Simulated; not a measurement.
# CuO2Ca2Br2, PBE: a self-consistent calculation at fixed positions

Program: an electronic-structure code (development build), plane waves with its own PAW datasets. The cell is strained, with displaced atoms. It was generated, and needn't be a real material.

## Input

Lengths are in Å, energies in eV and positions fractional. Keys for the starting density, mixing and convergence are left out.

```yaml
crystal:
  lattice:
    - [0.041653, 3.891807, -0.02807]
    - [3.948707, 0.041653, 0.076102]
    - [1.825655, 2.029258, -8.702368]
  atoms:
    - { symbol: Cu, position: [0.00764, 0.971834, 0.999695] }
    - { symbol: O, position: [0.51233, 0.030428, 0.99574] }
    - { symbol: O, position: [0.984095, 0.462739, 0.99994] }
    - { symbol: Ca, position: [0.421824, 0.431693, 0.181656] }
    - { symbol: Ca, position: [0.582573, 0.590459, 0.813247] }
    - { symbol: Br, position: [0.15205, 0.17958, 0.654488] }
    - { symbol: Br, position: [0.82287, 0.824729, 0.344305] }
kpoints:
  mp_grid: { grid: [5, 5, 2], shift: [0.5, 0.0, 0.5] }
magnetization:
  spin_polarized: false
scf:
  occupations: { method: methfessel_paxton, width: 0.0106 }
  lower_state_search: "off"
hamiltonian:
  pseudopotentials: { kind: paw }
  xc: pbe
total_charge: 1
basis:
  ecutwfc: 420
```

## Result

- Free energy: -16974.1599 eV per cell, -2424.8800 eV per atom (its zero depends on the PAW datasets)
- Energy extrapolated to zero smearing: -16974.1599 eV per cell
- Valence electrons: 64
- k-points at the start of the run: 25
- Spin: not polarised

Electrons near each atom are the smooth valence density's integral over a sphere (radii in Å: Cu 1.40, O 0.95, Ca 1.40, Br 1.40). The spheres may overlap, only waves up to 11 Å⁻¹ are summed, and the values aren't ionic charges.

| Atom | Electrons |
|---|---|
| Cu 1 | 18.86 |
| O 2 | 5.59 |
| O 3 | 5.60 |
| Ca 4 | 8.38 |
| Ca 5 | 8.36 |
| Br 6 | 5.97 |
| Br 7 | 5.96 |

Long-wave Fourier components of the smooth valence density, as its integral over the cell times exp(-iG·r), in electrons:

| h k l | d, Å | Re | Im |
|---|---|---|---|
| 0 0 1 | 8.721 | 30.0 | 0.28 |
| 0 0 2 | 4.360 | 13.8 | 0.02 |
| 0 1 0 | 3.881 | 7.48 | 1.40 |
| 0 1 1 | 3.817 | 9.10 | 1.32 |
| 1 0 1 | 3.810 | 8.56 | 0.31 |
| 1 0 0 | 3.785 | 8.19 | 0.64 |
| 0 1 -1 | 3.326 | 8.97 | 0.50 |
| 1 0 2 | 3.256 | 11.1 | -0.59 |
| 1 0 -1 | 3.211 | 9.38 | -0.30 |
| 0 1 2 | 3.207 | 11.0 | 0.86 |
| 0 0 3 | 2.907 | 17.7 | -0.01 |
| 1 1 1 | 2.801 | 20.9 | 1.08 |
| 1 -1 0 | 2.741 | 20.0 | -2.03 |
| 1 1 0 | 2.680 | 8.76 | 0.90 |

This state isn't known to be the ground state.
